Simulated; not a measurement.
# La2TeN2, r2SCAN with spin-orbit coupling: a self-consistent calculation at fixed positions

Program: an electronic-structure code (development build), plane waves with its own PAW datasets. The cell is a known structure type with other elements put in, at an estimated volume. It was generated, and needn't be a real material.

## Input

Lengths are in Å, energies in eV and positions fractional. Keys for the starting density, mixing and convergence are left out.

```yaml
crystal:
  lattice:
    - [0.0, 4.200696, 0.0]
    - [4.200696, 0.0, 0.0]
    - [2.100348, 2.100348, -6.676745]
  atoms:
    - { symbol: La, position: [0.344, 0.344, 0.312] }
    - { symbol: La, position: [0.656, 0.656, 0.688] }
    - { symbol: Te, position: [0.0, 0.0, 0.0] }
    - { symbol: "N", position: [0.25, 0.75, 0.5] }
    - { symbol: "N", position: [0.75, 0.25, 0.5] }
kpoints:
  mp_grid: { grid: [5, 5, 3], shift: [0.5, 0.5, 0.5] }
magnetization:
  noncollinear: true
  spin_orbit: true
scf:
  occupations: { method: fermi_dirac, width: 0.0182 }
hamiltonian:
  pseudopotentials: { kind: paw_fr }
  xc: r2scan
basis:
  ecutwfc: 500
```

## Result

- Free energy: -20260.1385 eV per cell, -4052.0277 eV per atom (its zero depends on the PAW datasets)
- Energy extrapolated to zero smearing: -20260.1324 eV per cell
- Valence electrons: 48
- k-points at the start of the run: 24
- Spin: spinor wavefunctions, with every site's spin moment under 0.01 μB

Electrons near each atom are the smooth valence density's integral over a sphere (radii in Å: La 1.40, Te 1.40, N 1.02). The spheres may overlap, only waves up to 11 Å⁻¹ are summed, and the values aren't ionic charges.

| Atom | Electrons |
|---|---|
| La 1 | 8.26 |
| La 2 | 8.26 |
| Te 3 | 14.13 |
| N 4 | 4.71 |
| N 5 | 4.71 |

Long-wave Fourier components of the smooth valence density, as its integral over the cell times exp(-iG·r), in electrons:

| h k l | d, Å | Re | Im |
|---|---|---|---|
| 0 0 1 | 6.677 | -1.96 | 0.00 |
| 0 1 0 | 4.007 | 5.09 | 0.00 |
| 0 1 1 | 4.007 | 5.09 | 0.00 |
| 1 0 0 | 4.007 | 5.09 | 0.00 |
| 1 0 1 | 4.007 | 5.09 | 0.00 |
| 0 0 2 | 3.338 | 11.1 | 0.00 |
| 0 1 2 | 3.055 | 17.7 | 0.00 |
| 0 1 -1 | 3.055 | 17.7 | 0.00 |
| 1 0 2 | 3.055 | 17.7 | 0.00 |
| 1 0 -1 | 3.055 | 17.7 | 0.00 |
| 1 1 1 | 2.970 | 10.2 | 0.00 |
| 1 -1 0 | 2.970 | 10.2 | 0.00 |
| 1 1 0 | 2.714 | 12.3 | 0.00 |
| 1 1 2 | 2.714 | 12.3 | 0.00 |

A later search on this cell and these settings reached a state 28 meV per atom lower, so the state above isn't the ground state.
